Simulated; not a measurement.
# Rb2Sn2F8, r2SCAN: a self-consistent calculation at fixed positions

Program: an electronic-structure code (development build), plane waves with its own PAW datasets. The cell is a known structure type with other elements put in, then strained and with its atoms displaced. It was generated, and needn't be a real material.

## Input

Lengths are in Å, energies in eV and positions fractional. Keys for the starting density, mixing and convergence are left out.

```yaml
crystal:
  lattice:
    - [5.427663, -0.001861, 0.02125]
    - [-0.001861, 5.50598, -0.00468]
    - [0.026051, -0.005737, 6.674592]
  atoms:
    - { symbol: Rb, position: [0.982157, 0.527876, 0.511378] }
    - { symbol: Rb, position: [0.55064, 0.022914, 0.500623] }
    - { symbol: Sn, position: [0.018639, 0.980875, 0.995153] }
    - { symbol: Sn, position: [0.509306, 0.480181, 0.003563] }
    - { symbol: F, position: [0.196305, 0.730915, 0.01009] }
    - { symbol: F, position: [0.241113, 0.255918, 0.020339] }
    - { symbol: F, position: [0.792785, 0.293358, 0.009518] }
    - { symbol: F, position: [0.730073, 0.796565, 0.013091] }
    - { symbol: F, position: [0.006564, 0.018906, 0.253663] }
    - { symbol: F, position: [0.503461, 0.441681, 0.74235] }
    - { symbol: F, position: [0.013963, 0.993673, 0.723322] }
    - { symbol: F, position: [0.487764, 0.548461, 0.280792] }
kpoints:
  mp_grid: { grid: [4, 3, 3], shift: [0.5, 0.5, 0.0] }
magnetization:
  spin_polarized: false
scf:
  occupations: { method: fermi_dirac, width: 0.0219 }
  lower_state_search: "off"
hamiltonian:
  pseudopotentials: { kind: paw }
  xc: r2scan
basis:
  ecutwfc: 500
```

## Result

- Free energy: -25111.7718 eV per cell, -2092.6476 eV per atom (its zero depends on the PAW datasets)
- Energy extrapolated to zero smearing: -25111.7685 eV per cell
- Valence electrons: 102
- k-points at the start of the run: 18
- Spin: not polarised

Electrons near each atom are the smooth valence density's integral over a sphere (radii in Å: Rb 1.40, Sn 1.40, F 0.96). The spheres may overlap, only waves up to 11 Å⁻¹ are summed, and the values aren't ionic charges.

| Atom | Electrons |
|---|---|
| Rb 1 | 7.45 |
| Rb 2 | 7.45 |
| Sn 3 | 14.63 |
| Sn 4 | 13.70 |
| F 5 | 6.99 |
| F 6 | 6.90 |
| F 7 | 6.87 |
| F 8 | 6.87 |
| F 9 | 6.91 |
| F 10 | 6.89 |
| F 11 | 6.84 |
| F 12 | 6.80 |

Long-wave Fourier components of the smooth valence density, as its integral over the cell times exp(-iG·r), in electrons:

| h k l | d, Å | Re | Im |
|---|---|---|---|
| 0 0 1 | 6.674 | 33.2 | -1.58 |
| 0 1 0 | 5.506 | -0.29 | -0.80 |
| 1 0 0 | 5.428 | 3.50 | 1.12 |
| 0 1 -1 | 4.251 | -3.41 | -0.70 |
| 0 1 1 | 4.244 | 2.00 | -0.36 |
| 1 0 1 | 4.227 | 2.64 | -2.22 |
| 1 0 -1 | 4.195 | 3.88 | -3.17 |
| 1 -1 0 | 3.867 | 31.4 | -3.16 |
| 1 1 0 | 3.864 | 31.4 | 3.25 |
| 1 -1 1 | 3.356 | 29.3 | -2.49 |
| 1 1 1 | 3.350 | 18.8 | -1.02 |
| 1 1 -1 | 3.338 | 26.4 | -1.34 |
| 0 0 2 | 3.337 | 27.0 | -4.37 |
| 1 -1 -1 | 3.336 | 17.5 | -0.89 |

This state isn't known to be the ground state.
